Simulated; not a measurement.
# Ir4Th2, a composed functional: a self-consistent calculation at fixed positions

Program: an electronic-structure code (development build), plane waves with its own PAW datasets. The cell is a known structure type with other elements put in, then strained and with its atoms displaced. It was generated, and needn't be a real material.

## Input

Lengths are in Å, energies in eV and positions fractional. Keys for the starting density, mixing and convergence are left out.

```yaml
crystal:
  lattice:
    - [-0.00274, 3.958156, 3.955164]
    - [3.938389, -0.000575, 3.952999]
    - [3.942052, 3.959653, -0.004237]
  atoms:
    - { symbol: Ir, position: [0.629715, 0.621795, 0.624541] }
    - { symbol: Ir, position: [0.105959, 0.627672, 0.628543] }
    - { symbol: Ir, position: [0.615835, 0.624913, 0.12813] }
    - { symbol: Ir, position: [0.635476, 0.113835, 0.624689] }
    - { symbol: Th, position: [0.998803, 0.997717, 0.002452] }
    - { symbol: Th, position: [0.24173, 0.264955, 0.249319] }
kpoints:
  mp_grid: { grid: [4, 4, 4], shift: [0.0, 0.5, 0.0] }
magnetization:
  spin_polarized: false
scf:
  occupations: { method: fermi_dirac }
  lower_state_search: "off"
hamiltonian:
  pseudopotentials: { kind: paw }
  xc: { exchange: { slater: 0.34, rpw86: 0.66 }, correlation: pbe }
basis:
  ecutwfc: 420
```

## Result

- Free energy: -73733.8075 eV per cell, -12288.9679 eV per atom (its zero depends on the PAW datasets)
- Energy extrapolated to zero smearing: -73733.7087 eV per cell
- Valence electrons: 92
- k-points at the start of the run: 32
- Spin: not polarised

Electrons near each atom are the smooth valence density's integral over a sphere (radii in Å: Ir 1.40, Th 1.40). The spheres may overlap, only waves up to 11 Å⁻¹ are summed, and the values aren't ionic charges.

| Atom | Electrons |
|---|---|
| Ir 1 | 15.92 |
| Ir 2 | 15.93 |
| Ir 3 | 15.91 |
| Ir 4 | 15.92 |
| Th 5 | 8.57 |
| Th 6 | 8.56 |

Long-wave Fourier components of the smooth valence density, as its integral over the cell times exp(-iG·r), in electrons:

| h k l | d, Å | Re | Im |
|---|---|---|---|
| 0 0 1 | 4.567 | -11.8 | 11.7 |
| 1 0 0 | 4.565 | -9.98 | 13.4 |
| 0 1 0 | 4.562 | -11.9 | 12.6 |
| 1 1 1 | 4.561 | -10.3 | -13.0 |
| 1 0 1 | 3.959 | -2.79 | -0.43 |
| 1 1 0 | 3.956 | -0.71 | 0.34 |
| 0 1 1 | 3.942 | -0.82 | 0.52 |
| 0 1 -1 | 2.799 | 6.32 | -0.83 |
| 2 1 1 | 2.798 | 6.46 | -1.08 |
| 1 0 -1 | 2.795 | 6.40 | -2.73 |
| 1 1 2 | 2.794 | 6.28 | 0.33 |
| 1 -1 0 | 2.793 | 6.40 | 0.52 |
| 1 2 1 | 2.790 | 6.24 | -0.25 |
| 1 0 2 | 2.387 | 13.5 | 12.0 |

This state isn't known to be the ground state.
